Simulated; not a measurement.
# Au2Ca2Sb, a composed functional: a self-consistent calculation at fixed positions

Program: an electronic-structure code (development build), plane waves with its own PAW datasets. The cell is a crystal's, with a point defect. It was generated, and needn't be a real material.

## Input

Lengths are in Å, energies in eV and positions fractional. Keys for the starting density, mixing and convergence are left out.

```yaml
crystal:
  lattice:
    - [2.235621, 4.143021, 0.120061]
    - [-2.190336, 4.116876, 0.067744]
    - [0.088471, 0.183359, 7.981586]
  atoms:
    - { symbol: Au, position: [0.359619, 0.356124, 0.243997] }
    - { symbol: Au, position: [0.678733, 0.691614, 0.750335] }
    - { symbol: Ca, position: [0.996583, 0.982984, 0.99383] }
    - { symbol: Ca, position: [0.998329, 0.99712, 0.508557] }
    - { symbol: Sb, position: [0.653225, 0.657763, 0.261969] }
kpoints:
  mp_grid: { grid: [5, 5, 3], shift: [0.0, 0.0, 0.5] }
magnetization:
  spin_polarized: false
scf:
  occupations: { method: fermi_dirac, width: 0.0553 }
  lower_state_search: "off"
hamiltonian:
  pseudopotentials: { kind: paw }
  xc: { exchange: rpbe, correlation: none }
basis:
  ecutwfc: 420
```

## Result

- Free energy: -36082.1627 eV per cell, -7216.4325 eV per atom (its zero depends on the PAW datasets)
- Energy extrapolated to zero smearing: -36082.1555 eV per cell
- Valence electrons: 73
- k-points at the start of the run: 38
- Spin: not polarised

Electrons near each atom are the smooth valence density's integral over a sphere (radii in Å: Au 1.40, Ca 1.40, Sb 1.40). The spheres may overlap, only waves up to 11 Å⁻¹ are summed, and the values aren't ionic charges.

| Atom | Electrons |
|---|---|
| Au 1 | 18.01 |
| Au 2 | 17.75 |
| Ca 3 | 8.34 |
| Ca 4 | 8.36 |
| Sb 5 | 13.34 |

Long-wave Fourier components of the smooth valence density, as its integral over the cell times exp(-iG·r), in electrons:

| h k l | d, Å | Re | Im |
|---|---|---|---|
| 0 0 1 | 7.974 | -0.32 | -12.7 |
| 1 1 0 | 4.127 | -3.54 | -5.59 |
| 0 0 2 | 3.987 | -25.9 | 0.41 |
| 1 0 0 | 3.917 | -7.93 | 10.9 |
| 0 1 0 | 3.883 | -6.38 | 11.9 |
| 1 1 1 | 3.735 | 13.9 | -0.20 |
| 1 1 -1 | 3.599 | -13.3 | 3.91 |
| 1 0 1 | 3.575 | -14.0 | 8.13 |
| 0 1 1 | 3.493 | -14.3 | 8.98 |
| 0 1 -1 | 3.489 | 14.4 | -9.87 |
| 1 0 -1 | 3.459 | 13.9 | -9.74 |
| 1 1 2 | 2.935 | 26.5 | 5.48 |
| 1 0 2 | 2.854 | 25.6 | -8.56 |
| 1 1 -2 | 2.804 | 21.4 | 6.22 |

This state isn't known to be the ground state.
